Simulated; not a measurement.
# Li2Cl6, PBE: a self-consistent calculation at fixed positions

Program: an electronic-structure code (development build), plane waves with its own PAW datasets. The cell is a known structure type with other elements put in, at an estimated volume. It was generated, and needn't be a real material.

## Input

Lengths are in Å, energies in eV and positions fractional. Keys for the starting density, mixing and convergence are left out.

```yaml
crystal:
  lattice:
    - [7.03714, 0.0, 0.0]
    - [-3.51857, 6.094344, 0.0]
    - [0.0, 0.0, 4.060729]
  atoms:
    - { symbol: Li, position: [0.3333, 0.6667, 0.25] }
    - { symbol: Li, position: [0.6666, 0.3333, 0.75] }
    - { symbol: Cl, position: [0.375, 0.292, 0.25] }
    - { symbol: Cl, position: [0.083, 0.375, 0.75] }
    - { symbol: Cl, position: [0.708, 0.083, 0.25] }
    - { symbol: Cl, position: [0.625, 0.708, 0.75] }
    - { symbol: Cl, position: [0.917, 0.625, 0.25] }
    - { symbol: Cl, position: [0.292, 0.917, 0.75] }
kpoints:
  mp_grid: { grid: [3, 3, 5], shift: [0.0, 0.0, 0.5] }
magnetization:
  spin_polarized: false
scf:
  occupations: { method: cold, width: 0.0293 }
  lower_state_search: "off"
hamiltonian:
  pseudopotentials: { kind: paw }
  xc: pbe
basis:
  ecutwfc: 420
```

## Result

- Free energy: -6889.1812 eV per cell, -861.1476 eV per atom (its zero depends on the PAW datasets)
- Energy extrapolated to zero smearing: -6889.1811 eV per cell
- Valence electrons: 48
- k-points at the start of the run: 15
- Spin: not polarised

Electrons near each atom are the smooth valence density's integral over a sphere (radii in Å: Li 1.40, Cl 1.28). The spheres may overlap, only waves up to 11 Å⁻¹ are summed, and the values aren't ionic charges.

| Atom | Electrons |
|---|---|
| Li 1 | 2.41 |
| Li 2 | 2.41 |
| Cl 3 | 5.98 |
| Cl 4 | 5.98 |
| Cl 5 | 5.98 |
| Cl 6 | 5.98 |
| Cl 7 | 5.98 |
| Cl 8 | 5.98 |

Long-wave Fourier components of the smooth valence density, as its integral over the cell times exp(-iG·r), in electrons:

| h k l | d, Å | Re | Im |
|---|---|---|---|
| 0 1 0 | 6.094 | -3.58 | 0.00 |
| 1 0 0 | 6.094 | -3.58 | 0.00 |
| 1 -1 0 | 6.094 | -3.58 | 0.00 |
| 1 1 0 | 3.519 | -6.22 | 0.00 |
| 1 -2 0 | 3.519 | -6.22 | 0.00 |
| 2 -1 0 | 3.519 | -6.22 | 0.00 |
| 0 1 1 | 3.379 | -2.83 | 0.00 |
| 0 1 -1 | 3.379 | 2.83 | 0.00 |
| 1 0 1 | 3.379 | 2.83 | 0.00 |
| 1 0 -1 | 3.379 | -2.83 | 0.00 |
| 1 -1 1 | 3.379 | -2.83 | 0.00 |
| 1 -1 -1 | 3.379 | 2.83 | 0.00 |
| 0 2 0 | 3.047 | -4.23 | 0.00 |
| 2 0 0 | 3.047 | -4.23 | 0.00 |

This state isn't known to be the ground state.
